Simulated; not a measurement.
# F6Na2Fe2, a composed functional: a self-consistent calculation at fixed positions

Program: an electronic-structure code (development build), plane waves with its own PAW datasets. The cell is a known structure type with other elements put in, at an estimated volume. It was generated, and needn't be a real material.

## Input

Lengths are in Å, energies in eV and positions fractional. Keys for the starting density, mixing and convergence are left out.

```yaml
crystal:
  lattice:
    - [3.000032, 0.0, 0.0]
    - [1.500016, -4.985728, 0.0]
    - [0.0, 0.0, -7.337767]
  atoms:
    - { symbol: F, position: [0.9251, 0.1498, 0.75] }
    - { symbol: F, position: [0.0749, 0.8502, 0.25] }
    - { symbol: F, position: [0.6245, 0.751, 0.9431] }
    - { symbol: F, position: [0.3755, 0.249, 0.4431] }
    - { symbol: F, position: [0.3755, 0.249, 0.0569] }
    - { symbol: F, position: [0.6245, 0.751, 0.5569] }
    - { symbol: Na, position: [0.2558, 0.4884, 0.75] }
    - { symbol: Na, position: [0.7442, 0.5116, 0.25] }
    - { symbol: Fe, position: [0.0, 0.0, 0.0], spin: 4.0 }
    - { symbol: Fe, position: [0.0, 0.0, 0.5], spin: -4.0 }
kpoints:
  mp_grid: { grid: [6, 4, 3], shift: [0.5, 0.0, 0.0] }
magnetization:
  spin_polarized: true
scf:
  occupations: { method: fermi_dirac }
hamiltonian:
  pseudopotentials: { kind: paw }
  xc: { exchange: r2scan, correlation: pbe }
total_charge: 1
basis:
  ecutwfc: 500
```

## Result

- Free energy: -16823.7093 eV per cell, -1682.3709 eV per atom (its zero depends on the PAW datasets)
- Energy extrapolated to zero smearing: -16823.6662 eV per cell
- Valence electrons: 91
- k-points at the start of the run: 36
- Spin: collinear
- Total spin moment of the cell: about 0.0 μB

Electrons near each atom are the smooth valence density's integral over a sphere (radii in Å: F 0.96, Na 1.40, Fe 1.40). The spheres may overlap, only waves up to 11 Å⁻¹ are summed, and the values aren't ionic charges. The spin moments are the program's own, from other spheres that don't overlap.

| Atom | Electrons | Spin moment, μB |
|---|---|---|
| F 1 | 6.79 | 0.00 |
| F 2 | 6.79 | 0.00 |
| F 3 | 6.78 | 0.11 |
| F 4 | 6.78 | -0.11 |
| F 5 | 6.78 | 0.11 |
| F 6 | 6.78 | -0.11 |
| Na 7 | 8.33 | 0.00 |
| Na 8 | 8.33 | 0.00 |
| Fe 9 | 15.64 | 3.81 |
| Fe 10 | 15.64 | -3.81 |

Long-wave Fourier components of the smooth valence density, as its integral over the cell times exp(-iG·r), in electrons:

| h k l | d, Å | Re | Im |
|---|---|---|---|
| 0 1 0 | 4.986 | 19.4 | 0.00 |
| 0 1 1 | 4.124 | 2.42 | 0.00 |
| 0 1 -1 | 4.124 | -2.42 | 0.00 |
| 0 0 2 | 3.669 | 16.3 | 0.00 |
| 0 1 2 | 2.955 | 29.1 | 0.00 |
| 0 1 -2 | 2.955 | 29.1 | 0.00 |
| 1 0 0 | 2.873 | 15.6 | 0.00 |
| 1 1 0 | 2.873 | 15.6 | 0.00 |
| 1 0 1 | 2.675 | 2.95 | 0.00 |
| 1 0 -1 | 2.675 | -2.95 | 0.00 |
| 1 1 1 | 2.675 | -2.95 | 0.00 |
| 1 1 -1 | 2.675 | 2.95 | 0.00 |
| 0 2 0 | 2.493 | 9.49 | 0.00 |
| 0 2 1 | 2.360 | 7.08 | 0.00 |

This state isn't known to be the ground state.
